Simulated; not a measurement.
# Mo2InO8Rb, BLYP with spin-orbit coupling: a self-consistent calculation at fixed positions

Program: an electronic-structure code (development build), plane waves with its own PAW datasets. The cell is strained, with displaced atoms. It was generated, and needn't be a real material.

## Input

Lengths are in Å, energies in eV and positions fractional. Keys for the starting density, mixing and convergence are left out.

```yaml
crystal:
  lattice:
    - [5.666382, -0.066852, 0.076817]
    - [-2.891086, 5.230293, -0.165716]
    - [0.100667, -0.192642, 7.516504]
  atoms:
    - { symbol: Mo, position: [0.342226, 0.677711, 0.229393] }
    - { symbol: Mo, position: [0.651783, 0.313864, 0.749674] }
    - { symbol: In, position: [0.997782, 0.004181, 0.003298] }
    - { symbol: O, position: [0.358532, 0.670271, 0.500137] }
    - { symbol: O, position: [0.667489, 0.324134, 0.520824] }
    - { symbol: Rb, position: [0.016854, 0.006617, 0.505368] }
    - { symbol: O, position: [0.133083, 0.279106, 0.176136] }
    - { symbol: O, position: [0.703965, 0.855758, 0.180192] }
    - { symbol: O, position: [0.150586, 0.856426, 0.166255] }
    - { symbol: O, position: [0.293305, 0.142546, 0.828356] }
    - { symbol: O, position: [0.837674, 0.681976, 0.811631] }
    - { symbol: O, position: [0.839734, 0.142552, 0.828654] }
kpoints:
  mp_grid: { grid: [4, 4, 3], shift: [0.5, 0.0, 0.0] }
magnetization:
  noncollinear: true
  spin_orbit: true
scf:
  occupations: { method: fermi_dirac }
hamiltonian:
  pseudopotentials: { kind: paw_fr }
  xc: blyp
basis:
  ecutwfc: 420
```

## Result

- Free energy: -23391.5272 eV per cell, -1949.2939 eV per atom (its zero depends on the PAW datasets)
- Energy extrapolated to zero smearing: -23391.5271 eV per cell
- Valence electrons: 98
- k-points at the start of the run: 24
- Spin: spinor wavefunctions, with every site's spin moment under 0.01 μB

Electrons near each atom are the smooth valence density's integral over a sphere (radii in Å: Mo 1.40, In 1.40, O 0.95, Rb 1.40). The spheres may overlap, only waves up to 11 Å⁻¹ are summed, and the values aren't ionic charges.

| Atom | Electrons |
|---|---|
| Mo 1 | 12.80 |
| Mo 2 | 13.53 |
| In 3 | 12.42 |
| O 4 | 5.41 |
| O 5 | 5.68 |
| Rb 6 | 7.49 |
| O 7 | 5.66 |
| O 8 | 5.75 |
| O 9 | 5.67 |
| O 10 | 5.75 |
| O 11 | 5.62 |
| O 12 | 5.68 |

Long-wave Fourier components of the smooth valence density, as its integral over the cell times exp(-iG·r), in electrons:

| h k l | d, Å | Re | Im |
|---|---|---|---|
| 0 0 1 | 7.508 | 9.41 | 1.10 |
| 0 1 0 | 5.191 | 13.3 | -1.28 |
| 1 -1 0 | 5.019 | 10.0 | 0.31 |
| 1 0 0 | 4.927 | 8.16 | 0.49 |
| 0 1 -1 | 4.372 | -11.2 | 1.55 |
| 1 -1 1 | 4.266 | 35.4 | 0.14 |
| 0 1 1 | 4.174 | 36.1 | -0.43 |
| 1 0 -1 | 4.121 | 35.4 | 0.26 |
| 1 0 1 | 4.117 | -9.64 | -2.42 |
| 1 -1 -1 | 4.084 | -12.0 | 2.07 |
| 0 0 2 | 3.754 | -11.8 | -4.63 |
| 0 1 -2 | 3.116 | 3.69 | -0.62 |
| 1 -1 2 | 3.076 | 15.1 | 1.39 |
| 1 0 -2 | 2.987 | 15.7 | -1.39 |

This state isn't known to be the ground state.
